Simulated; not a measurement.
# Yb2S4Rb2, a composed functional: a self-consistent calculation at fixed positions

Program: an electronic-structure code (development build), plane waves with its own PAW datasets. The cell is a slab in vacuum. It was generated, and needn't be a real material.

## Input

Lengths are in Å, energies in eV and positions fractional. Keys for the starting density, mixing and convergence are left out.

```yaml
crystal:
  lattice:
    - [7.93451, 0.0, 0.0]
    - [-1.001354, 3.857532, 0.0]
    - [0.0, 0.0, 18.547324]
  atoms:
    - { symbol: Yb, position: [0.433164, 0.905124, 0.156807] }
    - { symbol: Yb, position: [0.405795, 0.393198, 0.346215] }
    - { symbol: S, position: [0.656309, 0.481434, 0.1131] }
    - { symbol: S, position: [0.598957, 0.984083, 0.298261] }
    - { symbol: S, position: [0.306672, 0.855615, 0.022519] }
    - { symbol: S, position: [0.252524, 0.276844, 0.204513] }
    - { symbol: Rb, position: [0.991024, 0.216462, 0.069152] }
    - { symbol: Rb, position: [0.914466, 0.648007, 0.257569] }
kpoints:
  mp_grid: { grid: [3, 5, 1], shift: [0.0, 0.5, 0.0] }
magnetization:
  spin_polarized: false
scf:
  occupations: { method: gaussian, width: 0.0251 }
  lower_state_search: "off"
hamiltonian:
  pseudopotentials: { kind: paw }
  xc:
    exchange: { pbe: { weight: 1.0, kappa: 0.582, mu: 0.1257 } }
    correlation: pbe
basis:
  ecutwfc: 420
```

## Result

- Free energy: -37279.3074 eV per cell, -4659.9134 eV per atom (its zero depends on the PAW datasets)
- Energy extrapolated to zero smearing: -37279.3040 eV per cell
- Valence electrons: 90
- k-points at the start of the run: 8
- Spin: not polarised

Electrons near each atom are the smooth valence density's integral over a sphere (radii in Å: Yb 1.40, S 1.32, Rb 1.40). The spheres may overlap, only waves up to 11 Å⁻¹ are summed, and the values aren't ionic charges.

| Atom | Electrons |
|---|---|
| Yb 1 | 22.09 |
| Yb 2 | 22.07 |
| S 3 | 5.18 |
| S 4 | 5.33 |
| S 5 | 5.02 |
| S 6 | 5.38 |
| Rb 7 | 7.47 |
| Rb 8 | 7.47 |

Long-wave Fourier components of the smooth valence density, as the integral over the cell of the density times exp(-iG·r), in electrons:

| h k l | d, Å | Re | Im |
|---|---|---|---|
| 0 0 1 | 18.547 | 17.6 | -67.6 |
| 0 0 2 | 9.274 | -23.0 | -12.1 |
| 1 0 0 | 7.680 | -34.0 | -19.8 |
| 1 0 1 | 7.096 | -10.5 | 26.6 |
| 1 0 -1 | 7.096 | 16.3 | -30.4 |
| 0 0 3 | 6.182 | 4.81 | -8.65 |
| 1 0 2 | 5.915 | 15.1 | -0.33 |
| 1 0 -2 | 5.915 | 12.2 | 4.83 |
| 1 0 3 | 4.816 | -2.91 | 4.46 |
| 1 0 -3 | 4.816 | 5.24 | -9.65 |
| 0 0 4 | 4.637 | -20.9 | -10.2 |
| 1 0 4 | 3.970 | 31.3 | 4.87 |
| 1 0 -4 | 3.970 | 23.4 | 13.0 |
| 1 -1 0 | 3.858 | -0.45 | 0.32 |

This state isn't known to be the ground state.
